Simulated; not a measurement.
# Ru3Ge2CeHgN2Br2, PBE: a self-consistent calculation at fixed positions

Program: an electronic-structure code (development build), plane waves with its own PAW datasets. The cell is a stack of two films. It was generated, and needn't be a real material.

## Input

Lengths are in Å, energies in eV and positions fractional. Keys for the starting density, mixing and convergence are left out.

```yaml
crystal:
  lattice:
    - [6.132742, 0.054489, 0.003956]
    - [0.033998, 3.815389, -0.03881]
    - [0.007865, -0.12365, 12.351372]
  atoms:
    - { symbol: Ru, position: [0.375621, 0.963125, 0.119451] }
    - { symbol: Ru, position: [0.865391, 0.004132, 0.115803] }
    - { symbol: Ru, position: [0.586933, 0.978911, 0.294334] }
    - { symbol: Ge, position: [0.144522, 0.466669, 0.056092] }
    - { symbol: Ge, position: [0.604373, 0.434203, 0.197725] }
    - { symbol: Ce, position: [0.094604, 0.42704, 0.320148] }
    - { symbol: Hg, position: [0.350735, 0.930396, 0.685578] }
    - { symbol: "N", position: [0.637498, 0.965932, 0.52575] }
    - { symbol: "N", position: [0.085224, 0.973641, 0.816956] }
    - { symbol: Br, position: [0.640321, 0.449621, 0.820819] }
    - { symbol: Br, position: [0.172577, 0.460301, 0.520796] }
kpoints:
  mp_grid: { grid: [3, 5, 2], shift: [0.0, 0.0, 0.5] }
magnetization:
  spin_polarized: false
scf:
  occupations: { method: fermi_dirac }
  lower_state_search: "off"
hamiltonian:
  pseudopotentials: { kind: paw }
  xc: pbe
basis:
  ecutwfc: 420
```

## Result

- Free energy: -52936.3959 eV per cell, -4812.3996 eV per atom (its zero depends on the PAW datasets)
- Energy extrapolated to zero smearing: -52936.0640 eV per cell
- Valence electrons: 132
- k-points at the start of the run: 15
- Spin: not polarised

Electrons near each atom are the smooth valence density's integral over a sphere (radii in Å: Ru 1.40, Ge 1.40, Ce 1.40, Hg 1.40, N 1.02, Br 1.40). The spheres may overlap, only waves up to 11 Å⁻¹ are summed, and the values aren't ionic charges.

| Atom | Electrons |
|---|---|
| Ru 1 | 15.16 |
| Ru 2 | 14.91 |
| Ru 3 | 15.30 |
| Ge 4 | 12.88 |
| Ge 5 | 13.74 |
| Ce 6 | 9.30 |
| Hg 7 | 18.39 |
| N 8 | 4.14 |
| N 9 | 4.15 |
| Br 10 | 5.85 |
| Br 11 | 6.15 |

Long-wave Fourier components of the smooth valence density, as its integral over the cell times exp(-iG·r), in electrons:

| h k l | d, Å | Re | Im |
|---|---|---|---|
| 0 0 1 | 12.350 | 16.8 | -33.4 |
| 0 0 2 | 6.175 | -24.7 | -37.1 |
| 1 0 0 | 6.132 | -17.7 | -12.9 |
| 1 0 1 | 5.496 | 25.5 | 4.56 |
| 1 0 -1 | 5.489 | -9.12 | -1.20 |
| 1 0 2 | 4.354 | 11.6 | -0.01 |
| 1 0 -2 | 4.348 | 35.0 | -15.7 |
| 0 0 3 | 4.117 | -4.64 | -16.7 |
| 0 1 0 | 3.814 | 21.1 | -0.26 |
| 0 1 -1 | 3.665 | 7.08 | -7.74 |
| 0 1 1 | 3.624 | -11.7 | 0.59 |
| 1 0 3 | 3.420 | -16.5 | -31.7 |
| 1 0 -3 | 3.415 | 17.2 | -5.57 |
| 0 1 -2 | 3.275 | -16.5 | 13.9 |

This state isn't known to be the ground state.
